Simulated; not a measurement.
# BSnLu3, LDA: a self-consistent calculation at fixed positions

Program: an electronic-structure code (development build), plane waves with its own PAW datasets. The cell is a known structure type with other elements put in, at an estimated volume, with no exact symmetry. It was generated, and needn't be a real material.

## Input

Lengths are in Å, energies in eV and positions fractional. Keys for the starting density, mixing and convergence are left out.

```yaml
crystal:
  lattice:
    - [4.90796461, 0.09590358, 0.00543292]
    - [0.09590358, 4.85707693, 0.11312221]
    - [0.00543292, 0.11312221, 4.83111943]
  atoms:
    - { symbol: B, position: [0.47704, 0.530984, 0.511678] }
    - { symbol: Sn, position: [0.007212, 0.986997, 0.999182] }
    - { symbol: Lu, position: [0.996145, 0.448613, 0.464449] }
    - { symbol: Lu, position: [0.546777, 0.026316, 0.550502] }
    - { symbol: Lu, position: [0.500788, 0.53311, 0.949991] }
kpoints:
  mp_grid: { grid: [4, 4, 4], shift: [0.5, 0.5, 0.0] }
magnetization:
  spin_polarized: false
scf:
  occupations: { method: fermi_dirac }
  lower_state_search: "off"
hamiltonian:
  pseudopotentials: { kind: paw }
  xc: lda
basis:
  ecutwfc: 420
```

## Result

- Free energy: -49509.6743 eV per cell, -9901.9349 eV per atom (its zero depends on the PAW datasets)
- Energy extrapolated to zero smearing: -49509.6487 eV per cell
- Valence electrons: 92
- k-points at the start of the run: 32
- Spin: not polarised

Electrons near each atom are the smooth valence density's integral over a sphere (radii in Å: B 1.15, Sn 1.40, Lu 1.40). The spheres may overlap, only waves up to 11 Å⁻¹ are summed, and the values aren't ionic charges.

| Atom | Electrons |
|---|---|
| B 1 | 2.94 |
| Sn 2 | 12.31 |
| Lu 3 | 22.95 |
| Lu 4 | 23.02 |
| Lu 5 | 23.10 |

Long-wave Fourier components of the smooth valence density, as its integral over the cell times exp(-iG·r), in electrons:

| h k l | d, Å | Re | Im |
|---|---|---|---|
| 1 0 0 | 4.905 | -11.6 | 5.92 |
| 0 1 0 | 4.850 | -11.2 | -4.45 |
| 0 0 1 | 4.827 | -11.9 | 8.74 |
| 1 1 0 | 3.519 | -4.76 | -1.78 |
| 0 1 1 | 3.504 | -8.04 | 16.6 |
| 1 0 1 | 3.442 | -9.38 | -21.1 |
| 1 0 -1 | 3.439 | -6.20 | 9.86 |
| 1 -1 0 | 3.383 | -7.01 | 10.9 |
| 0 1 -1 | 3.344 | -4.94 | 8.67 |
| 1 1 1 | 2.891 | 49.3 | -0.49 |
| 1 -1 -1 | 2.813 | 53.4 | -8.54 |
| 1 1 -1 | 2.798 | 53.2 | -8.42 |
| 1 -1 1 | 2.730 | 51.0 | -1.38 |
| 2 0 0 | 2.453 | 50.0 | -8.10 |

This state isn't known to be the ground state.
